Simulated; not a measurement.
# Ba2Fe4S6, r2SCAN: a self-consistent calculation at fixed positions

Program: an electronic-structure code (development build), plane waves with its own PAW datasets. The cell matches entry 1527523 of the Crystallography Open Database, at 0.971 times its volume per atom.

## Input

Lengths are in Å, energies in eV and positions fractional. Keys for the starting density, mixing and convergence are left out.

```yaml
crystal:
  lattice:
    - [4.349443, 5.555462, 0.0]
    - [4.349443, -5.555462, 0.0]
    - [0.0, 0.0, -5.235079]
  atoms:
    - { symbol: Ba, position: [0.6859, 0.3141, 0.75] }
    - { symbol: Ba, position: [0.3141, 0.6859, 0.25] }
    - { symbol: Fe, position: [0.8464, 0.8464, 0.0] }
    - { symbol: Fe, position: [0.1536, 0.1536, 0.5] }
    - { symbol: Fe, position: [0.1536, 0.1536, 0.0] }
    - { symbol: Fe, position: [0.8464, 0.8464, 0.5] }
    - { symbol: S, position: [0.5842, 0.8306, 0.75] }
    - { symbol: S, position: [0.4158, 0.1694, 0.25] }
    - { symbol: S, position: [0.8306, 0.5842, 0.25] }
    - { symbol: S, position: [0.1694, 0.4158, 0.75] }
    - { symbol: S, position: [0.1147, 0.8853, 0.75] }
    - { symbol: S, position: [0.8853, 0.1147, 0.25] }
kpoints:
  mp_grid: { grid: [3, 3, 4], shift: [0.0, 0.0, 0.0] }
magnetization:
  spin_polarized: false
scf:
  occupations: { method: fermi_dirac }
  lower_state_search: "off"
hamiltonian:
  pseudopotentials: { kind: paw }
  xc: r2scan
basis:
  ecutwfc: 500
```

## Result

- Free energy: -35318.0245 eV per cell, -2943.1687 eV per atom (its zero depends on the PAW datasets)
- Energy extrapolated to zero smearing: -35317.8999 eV per cell
- Valence electrons: 120
- k-points at the start of the run: 12
- Spin: not polarised

Electrons near each atom are the smooth valence density's integral over a sphere (radii in Å: Ba 1.40, Fe 1.40, S 1.32). The spheres may overlap, only waves up to 11 Å⁻¹ are summed, and the values aren't ionic charges.

| Atom | Electrons |
|---|---|
| Ba 1 | 7.31 |
| Ba 2 | 7.31 |
| Fe 3 | 16.10 |
| Fe 4 | 16.10 |
| Fe 5 | 16.10 |
| Fe 6 | 16.10 |
| S 7 | 5.42 |
| S 8 | 5.42 |
| S 9 | 5.42 |
| S 10 | 5.42 |
| S 11 | 5.57 |
| S 12 | 5.57 |

Long-wave Fourier components of the smooth valence density, as its integral over the cell times exp(-iG·r), in electrons:

| h k l | d, Å | Re | Im |
|---|---|---|---|
| 0 1 0 | 6.849 | 31.5 | 0.00 |
| 1 0 0 | 6.849 | 31.5 | 0.00 |
| 1 -1 0 | 5.556 | 49.4 | 0.00 |
| 1 1 0 | 4.349 | -13.9 | 0.00 |
| 0 1 1 | 4.159 | 1.77 | 0.00 |
| 0 1 -1 | 4.159 | -1.77 | 0.00 |
| 1 0 1 | 4.159 | -1.77 | 0.00 |
| 1 0 -1 | 4.159 | 1.77 | 0.00 |
| 1 -1 1 | 3.810 | -0.54 | 0.00 |
| 1 -1 -1 | 3.810 | 0.54 | 0.00 |
| 0 2 0 | 3.425 | -22.4 | 0.00 |
| 2 0 0 | 3.425 | -22.4 | 0.00 |
| 1 -2 0 | 3.408 | 34.4 | 0.00 |
| 2 -1 0 | 3.408 | 34.4 | 0.00 |

This state isn't known to be the ground state.
